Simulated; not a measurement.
# BiGe4O9, a composed functional: a self-consistent calculation at fixed positions

Program: an electronic-structure code (development build), plane waves with its own PAW datasets. The cell is a known structure type with other elements put in, then strained and with its atoms displaced. It was generated, and needn't be a real material.

## Input

Lengths are in Å, energies in eV and positions fractional. Keys for the starting density, mixing and convergence are left out.

```yaml
crystal:
  lattice:
    - [3.922073, 5.853782, -0.096222]
    - [3.540839, -5.609729, -0.033404]
    - [5.547612, 0.202047, -4.414931]
  atoms:
    - { symbol: Bi, position: [0.989811, 0.971074, 0.018673] }
    - { symbol: Ge, position: [0.295074, 0.690107, 0.024662] }
    - { symbol: O, position: [0.887275, 0.739369, 0.483621] }
    - { symbol: O, position: [0.270428, 0.123977, 0.504165] }
    - { symbol: Ge, position: [0.592419, 0.176234, 0.344752] }
    - { symbol: Ge, position: [0.809087, 0.400439, 0.680735] }
    - { symbol: O, position: [0.767354, 0.254061, 0.977526] }
    - { symbol: Ge, position: [0.017421, 0.009167, 0.48234] }
    - { symbol: O, position: [0.127873, 0.28847, 0.180289] }
    - { symbol: O, position: [0.701954, 0.856044, 0.846578] }
    - { symbol: O, position: [0.424728, 0.063984, 0.883183] }
    - { symbol: O, position: [0.945262, 0.589103, 0.117393] }
    - { symbol: O, position: [0.478438, 0.836005, 0.646528] }
    - { symbol: O, position: [0.144891, 0.500797, 0.344811] }
kpoints:
  mp_grid: { grid: [4, 4, 4], shift: [0.5, 0.0, 0.0] }
magnetization:
  spin_polarized: false
scf:
  occupations: { method: cold, width: 0.1031 }
  lower_state_search: "off"
hamiltonian:
  pseudopotentials: { kind: paw }
  xc: { exchange: r2scan, correlation: pbe }
basis:
  ecutwfc: 500
```

## Result

- Free energy: -34730.8404 eV per cell, -2480.7743 eV per atom (its zero depends on the PAW datasets)
- Energy extrapolated to zero smearing: -34730.8419 eV per cell
- Valence electrons: 125
- k-points at the start of the run: 32
- Spin: not polarised

Electrons near each atom are the smooth valence density's integral over a sphere (radii in Å: Bi 1.40, Ge 1.40, O 0.95). The spheres may overlap, only waves up to 11 Å⁻¹ are summed, and the values aren't ionic charges.

| Atom | Electrons |
|---|---|
| Bi 1 | 12.50 |
| Ge 2 | 15.78 |
| O 3 | 5.97 |
| O 4 | 5.85 |
| Ge 5 | 13.78 |
| Ge 6 | 14.31 |
| O 7 | 5.76 |
| Ge 8 | 15.53 |
| O 9 | 5.93 |
| O 10 | 5.74 |
| O 11 | 5.84 |
| O 12 | 5.81 |
| O 13 | 5.74 |
| O 14 | 6.06 |

Long-wave Fourier components of the smooth valence density, as its integral over the cell times exp(-iG·r), in electrons:

| h k l | d, Å | Re | Im |
|---|---|---|---|
| 1 0 1 | 6.055 | -15.2 | -16.2 |
| 1 -1 0 | 5.722 | -12.8 | -5.94 |
| 0 1 1 | 5.721 | -12.2 | 16.2 |
| 0 0 1 | 4.318 | 1.05 | -3.52 |
| 1 0 0 | 4.272 | 17.2 | 4.30 |
| 0 1 0 | 4.176 | 15.9 | -4.14 |
| 1 -1 1 | 3.462 | -7.95 | 10.5 |
| 1 -1 -1 | 3.432 | -11.5 | 15.2 |
| 2 -1 1 | 3.428 | 5.13 | -4.24 |
| 1 1 2 | 3.428 | 1.63 | -0.47 |
| 1 1 1 | 3.414 | 31.7 | 2.63 |
| 1 -2 -1 | 3.246 | 4.68 | -4.03 |
| 1 0 2 | 3.057 | 14.1 | -25.0 |
| 2 0 2 | 3.028 | 23.1 | 16.4 |

This state isn't known to be the ground state.
